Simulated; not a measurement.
# Mg4Te4, r2SCANh: a self-consistent calculation at fixed positions

Program: an electronic-structure code (development build), plane waves with its own PAW datasets. The cell is strained, with displaced atoms. It was generated, and needn't be a real material.

## Input

Lengths are in Å, energies in eV and positions fractional. Keys for the starting density, mixing and convergence are left out.

```yaml
crystal:
  lattice:
    - [6.781507, 3.831491, 0.020901]
    - [-2.261566, 3.833334, 0.028935]
    - [4.514993, 0.049723, 7.268643]
  atoms:
    - { symbol: Mg, position: [0.163726, 0.516721, 0.994746] }
    - { symbol: Mg, position: [0.660915, 0.006544, 0.007585] }
    - { symbol: Mg, position: [0.080717, 0.228812, 0.495867] }
    - { symbol: Mg, position: [0.602999, 0.751119, 0.484488] }
    - { symbol: Te, position: [0.468817, 0.155217, 0.383279] }
    - { symbol: Te, position: [0.984808, 0.672003, 0.373833] }
    - { symbol: Te, position: [0.408256, 0.900029, 0.850331] }
    - { symbol: Te, position: [0.885564, 0.403005, 0.874287] }
kpoints:
  mp_grid: { grid: [2, 3, 2], shift: [0, 0, 0] }
magnetization:
  spin_polarized: false
scf:
  occupations: { method: fermi_dirac }
hamiltonian:
  pseudopotentials: { kind: paw }
  xc: r2scanh
basis:
  ecutwfc: 500
```

## Result

The hybrid ran on the mesh above. Its free energy and density were then corrected to a 3×4×3 mesh, by adding the change that an r2SCAN run showed between the two meshes.

- Free energy: -35692.6846 eV per cell, -4461.5856 eV per atom (its zero depends on the PAW datasets)
- Valence electrons: 104
- k-points at the start of the run: 8
- Spin: not polarised

Electrons near each atom are the smooth valence density's integral over a sphere (radii in Å: Mg 1.40, Te 1.40). The spheres may overlap, only waves up to 11 Å⁻¹ are summed, and the values aren't ionic charges.

| Atom | Electrons |
|---|---|
| Mg 1 | 8.90 |
| Mg 2 | 8.96 |
| Mg 3 | 8.98 |
| Mg 4 | 9.01 |
| Te 5 | 14.33 |
| Te 6 | 14.34 |
| Te 7 | 14.31 |
| Te 8 | 14.32 |

Long-wave Fourier components of the smooth valence density, as the integral over the cell of the density times exp(-iG·r), in electrons:

| h k l | d, Å | Re | Im |
|---|---|---|---|
| 0 0 1 | 7.272 | -2.14 | 0.77 |
| 1 0 1 | 6.881 | -0.16 | 0.12 |
| 1 0 0 | 6.849 | -0.52 | 1.16 |
| 0 1 0 | 4.271 | 2.15 | 1.44 |
| 0 1 -1 | 4.239 | -3.94 | 0.04 |
| 1 0 2 | 4.126 | 2.06 | 1.91 |
| 1 0 -1 | 4.106 | 0.18 | 3.16 |
| 1 -1 1 | 3.895 | -40.2 | 3.22 |
| 2 0 1 | 3.894 | -38.4 | -0.97 |
| 1 1 0 | 3.833 | -35.8 | -3.85 |
| 0 0 2 | 3.636 | 27.7 | 45.1 |
| 1 -1 0 | 3.446 | -29.1 | 3.93 |
| 2 0 2 | 3.441 | -25.4 | -2.97 |
| 2 0 0 | 3.425 | 25.0 | -0.65 |

This state isn't known to be the ground state.
